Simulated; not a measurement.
# Zr10Si6, r2SCAN: a self-consistent calculation at fixed positions

Program: an electronic-structure code (development build), plane waves with its own PAW datasets. The cell is a known structure type with other elements put in, at an estimated volume, with no exact symmetry. It was generated, and needn't be a real material.

## Input

Lengths are in Å, energies in eV and positions fractional. Keys for the starting density, mixing and convergence are left out.

```yaml
crystal:
  lattice:
    - [7.96815294, 0.02981395, 0.00961287]
    - [-3.95825634, 6.9976504, -0.06918637]
    - [0.00677491, -0.05239402, 5.56284746]
  atoms:
    - { symbol: Zr, position: [0.254442, 0.00081, 0.264836] }
    - { symbol: Zr, position: [0.251743, 0.248157, 0.746501] }
    - { symbol: Zr, position: [0.021754, 0.269473, 0.208294] }
    - { symbol: Zr, position: [0.74133, 0.004108, 0.710822] }
    - { symbol: Zr, position: [0.732804, 0.726029, 0.245022] }
    - { symbol: Zr, position: [0.009926, 0.762756, 0.775045] }
    - { symbol: Zr, position: [0.328883, 0.65785, 0.990384] }
    - { symbol: Zr, position: [0.662543, 0.332392, 0.508668] }
    - { symbol: Zr, position: [0.667454, 0.332574, 0.028833] }
    - { symbol: Zr, position: [0.320732, 0.691449, 0.505678] }
    - { symbol: Si, position: [0.615215, 0.972277, 0.274861] }
    - { symbol: Si, position: [0.608026, 0.61756, 0.763885] }
    - { symbol: Si, position: [0.995597, 0.594319, 0.23982] }
    - { symbol: Si, position: [0.369217, 0.998457, 0.811024] }
    - { symbol: Si, position: [0.386979, 0.403123, 0.257539] }
    - { symbol: Si, position: [0.013321, 0.386281, 0.756661] }
kpoints:
  mp_grid: { grid: [3, 3, 3], shift: [0.0, 0.5, 0.5] }
magnetization:
  spin_polarized: false
scf:
  occupations: { method: fermi_dirac }
  lower_state_search: "off"
hamiltonian:
  pseudopotentials: { kind: paw }
  xc: r2scan
basis:
  ecutwfc: 500
```

## Result

- Free energy: -45796.3711 eV per cell, -2862.2732 eV per atom (its zero depends on the PAW datasets)
- Energy extrapolated to zero smearing: -45796.2470 eV per cell
- Valence electrons: 144
- k-points at the start of the run: 14
- Spin: not polarised

Electrons near each atom are the smooth valence density's integral over a sphere (radii in Å: Zr 1.40, Si 1.40). The spheres may overlap, only waves up to 11 Å⁻¹ are summed, and the values aren't ionic charges.

| Atom | Electrons |
|---|---|
| Zr 1 | 9.96 |
| Zr 2 | 10.01 |
| Zr 3 | 10.03 |
| Zr 4 | 9.98 |
| Zr 5 | 10.05 |
| Zr 6 | 9.99 |
| Zr 7 | 10.33 |
| Zr 8 | 10.18 |
| Zr 9 | 10.24 |
| Zr 10 | 10.28 |
| Si 11 | 3.59 |
| Si 12 | 3.50 |
| Si 13 | 3.60 |
| Si 14 | 3.67 |
| Si 15 | 3.60 |
| Si 16 | 3.57 |

Long-wave Fourier components of the smooth valence density, as the integral over the cell of the density times exp(-iG·r), in electrons:

| h k l | d, Å | Re | Im |
|---|---|---|---|
| 0 1 0 | 7.011 | -4.61 | 0.57 |
| 1 0 0 | 6.950 | -4.58 | -3.27 |
| 1 -1 0 | 6.906 | -5.07 | -0.92 |
| 0 0 1 | 5.562 | 1.76 | -0.51 |
| 0 1 -1 | 4.398 | -3.55 | -4.13 |
| 1 0 -1 | 4.358 | 1.58 | -2.87 |
| 1 -1 1 | 4.356 | 0.13 | 0.06 |
| 1 0 1 | 4.328 | 5.04 | -0.47 |
| 0 1 1 | 4.319 | -5.03 | 2.32 |
| 1 -1 -1 | 4.308 | 2.81 | 0.29 |
| 1 1 0 | 4.045 | 9.14 | -2.20 |
| 1 -2 0 | 4.019 | 8.47 | 0.56 |
| 2 -1 0 | 3.984 | 9.46 | 2.03 |
| 0 2 0 | 3.506 | -24.0 | 1.72 |

This state isn't known to be the ground state.
